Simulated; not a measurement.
# V2F4, PBE with spin-orbit coupling: a self-consistent calculation at fixed positions

Program: an electronic-structure code (development build), plane waves with its own PAW datasets. The cell is a known structure type with other elements put in, at an estimated volume. It was generated, and needn't be a real material.

## Input

Lengths are in Å, energies in eV and positions fractional. Keys for the starting density, mixing and convergence are left out.

```yaml
crystal:
  lattice:
    - [4.95790504, 0.0, 0.0]
    - [0.0, 4.95790504, 0.0]
    - [0.0, 0.0, 3.07439075]
  atoms:
    - { symbol: V, position: [0.0, 0.0, 0.0], spin: 2, spin_axis: [1.0, 0.0, 0.0] }
    - { symbol: V, position: [0.5, 0.5, 0.5], spin: 2, spin_axis: [1.0, 0.0, 0.0] }
    - { symbol: F, position: [0.6999, 0.6999, 0.0] }
    - { symbol: F, position: [0.8001, 0.1999, 0.5] }
    - { symbol: F, position: [0.3001, 0.3001, 0.0] }
    - { symbol: F, position: [0.1999, 0.8001, 0.5] }
kpoints:
  mp_grid: { grid: [4, 4, 6], shift: [0.0, 0.0, 0.0] }
magnetization:
  noncollinear: true
  spin_orbit: true
scf:
  occupations: { method: fermi_dirac }
hamiltonian:
  pseudopotentials: { kind: paw_fr }
  xc: pbe
basis:
  ecutwfc: 420
```

## Result

- Free energy: -9061.9551 eV per cell, -1510.3259 eV per atom (its zero depends on the PAW datasets)
- Energy extrapolated to zero smearing: -9061.9533 eV per cell
- Valence electrons: 54
- k-points at the start of the run: 36
- Spin: spinor wavefunctions
- Total spin moment of the cell: about (6.0, 0.0, 0.0) μB

Electrons near each atom are the smooth valence density's integral over a sphere (radii in Å: V 1.40, F 0.96). The spheres may overlap, only waves up to 11 Å⁻¹ are summed, and the values aren't ionic charges. The spin moments are the program's own, under a smooth weight round each atom that overlaps its neighbours', so an atom can show some of a neighbour's spin and they needn't add up to the total.

| Atom | Electrons | Spin moment (x, y, z), μB |
|---|---|---|
| V 1 | 12.26 | 2.44, 0.00, 0.00 |
| V 2 | 12.26 | 2.44, 0.00, 0.00 |
| F 3 | 6.74 | 0.31, 0.00, 0.00 |
| F 4 | 6.74 | 0.31, 0.00, 0.00 |
| F 5 | 6.74 | 0.31, 0.00, 0.00 |
| F 6 | 6.74 | 0.31, 0.00, 0.00 |

Long-wave Fourier components of the smooth valence density, as its integral over the cell times exp(-iG·r), in electrons:

| h k l | d, Å | Re | Im |
|---|---|---|---|
| 1 1 0 | 3.506 | 20.6 | 0.00 |
| 1 -1 0 | 3.506 | 20.6 | 0.00 |
| 0 1 1 | 2.613 | 8.94 | 0.00 |
| 0 1 -1 | 2.613 | 8.94 | 0.00 |
| 1 0 1 | 2.613 | 8.94 | 0.00 |
| 1 0 -1 | 2.613 | 8.94 | 0.00 |
| 0 2 0 | 2.479 | -1.07 | 0.00 |
| 2 0 0 | 2.479 | -1.07 | 0.00 |
| 1 1 1 | 2.312 | -16.6 | 0.00 |
| 1 1 -1 | 2.312 | -16.6 | 0.00 |
| 1 -1 1 | 2.312 | 16.6 | 0.00 |
| 1 -1 -1 | 2.312 | 16.6 | 0.00 |
| 1 2 0 | 2.217 | 9.92 | 0.00 |
| 1 -2 0 | 2.217 | -9.92 | 0.00 |

This state isn't known to be the ground state.
